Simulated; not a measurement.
# Hg2F4S, PBE: a self-consistent calculation at fixed positions

Program: an electronic-structure code (development build), plane waves with its own PAW datasets. The cell is a crystal's, with a point defect. It was generated, and needn't be a real material.

## Input

Lengths are in Å, energies in eV and positions fractional. Keys for the starting density, mixing and convergence are left out.

```yaml
crystal:
  lattice:
    - [-2.970886, 5.853491, 2.921996]
    - [2.991722, 0.015459, 2.911914]
    - [2.958337, 2.896048, 0.048845]
  atoms:
    - { symbol: Hg, position: [0.022382, 0.049908, 0.013307] }
    - { symbol: Hg, position: [0.488443, 0.547586, 0.031958] }
    - { symbol: F, position: [0.1314, 0.430057, 0.222778] }
    - { symbol: F, position: [0.614232, 0.899529, 0.253259] }
    - { symbol: F, position: [0.326771, 0.148965, 0.728504] }
    - { symbol: F, position: [0.871242, 0.607013, 0.78897] }
    - { symbol: S, position: [0.789011, 0.275034, 0.594168] }
kpoints:
  mp_grid: { grid: [3, 5, 5], shift: [0.0, 0.5, 0.5] }
magnetization:
  spin_polarized: true
scf:
  occupations: { method: fermi_dirac, width: 0.0747 }
hamiltonian:
  pseudopotentials: { kind: paw }
  xc: pbe
total_charge: -1
basis:
  ecutwfc: 420
```

## Result

- Free energy: -31746.0378 eV per cell, -4535.1483 eV per atom (its zero depends on the PAW datasets)
- Energy extrapolated to zero smearing: -31746.0153 eV per cell
- Valence electrons: 75
- k-points at the start of the run: 38
- Spin: collinear
- Total spin moment of the cell: about 0.7 μB

Electrons near each atom are the smooth valence density's integral over a sphere (radii in Å: Hg 1.40, F 0.96, S 1.32). The spheres may overlap, only waves up to 11 Å⁻¹ are summed, and the values aren't ionic charges. The spin moments are the program's own, from other spheres that don't overlap.

| Atom | Electrons | Spin moment, μB |
|---|---|---|
| Hg 1 | 18.61 | 0.01 |
| Hg 2 | 18.43 | -0.01 |
| F 3 | 6.69 | 0.01 |
| F 4 | 6.66 | 0.07 |
| F 5 | 6.72 | -0.01 |
| F 6 | 6.69 | 0.12 |
| S 7 | 5.19 | 0.32 |

Long-wave Fourier components of the smooth valence density, as its integral over the cell times exp(-iG·r), in electrons:

| h k l | d, Å | Re | Im |
|---|---|---|---|
| 1 0 0 | 6.774 | 2.09 | -0.46 |
| 0 1 1 | 3.579 | 2.42 | 4.35 |
| 0 1 0 | 3.494 | -2.21 | -3.47 |
| 1 0 1 | 3.481 | 0.22 | -0.90 |
| 1 1 1 | 3.403 | 25.4 | -9.88 |
| 2 0 0 | 3.387 | 20.8 | -1.32 |
| 1 -1 0 | 3.378 | 22.2 | 7.83 |
| 0 0 1 | 3.327 | 25.7 | -2.25 |
| 1 -1 -1 | 2.970 | 3.43 | 6.45 |
| 2 0 1 | 2.907 | 4.77 | -10.7 |
| 1 1 0 | 2.889 | 3.97 | -7.96 |
| 2 -1 0 | 2.702 | -1.19 | -10.2 |
| 2 1 1 | 2.690 | -4.80 | -7.68 |
| 1 0 -1 | 2.656 | 2.34 | -6.27 |

This state isn't known to be the ground state.
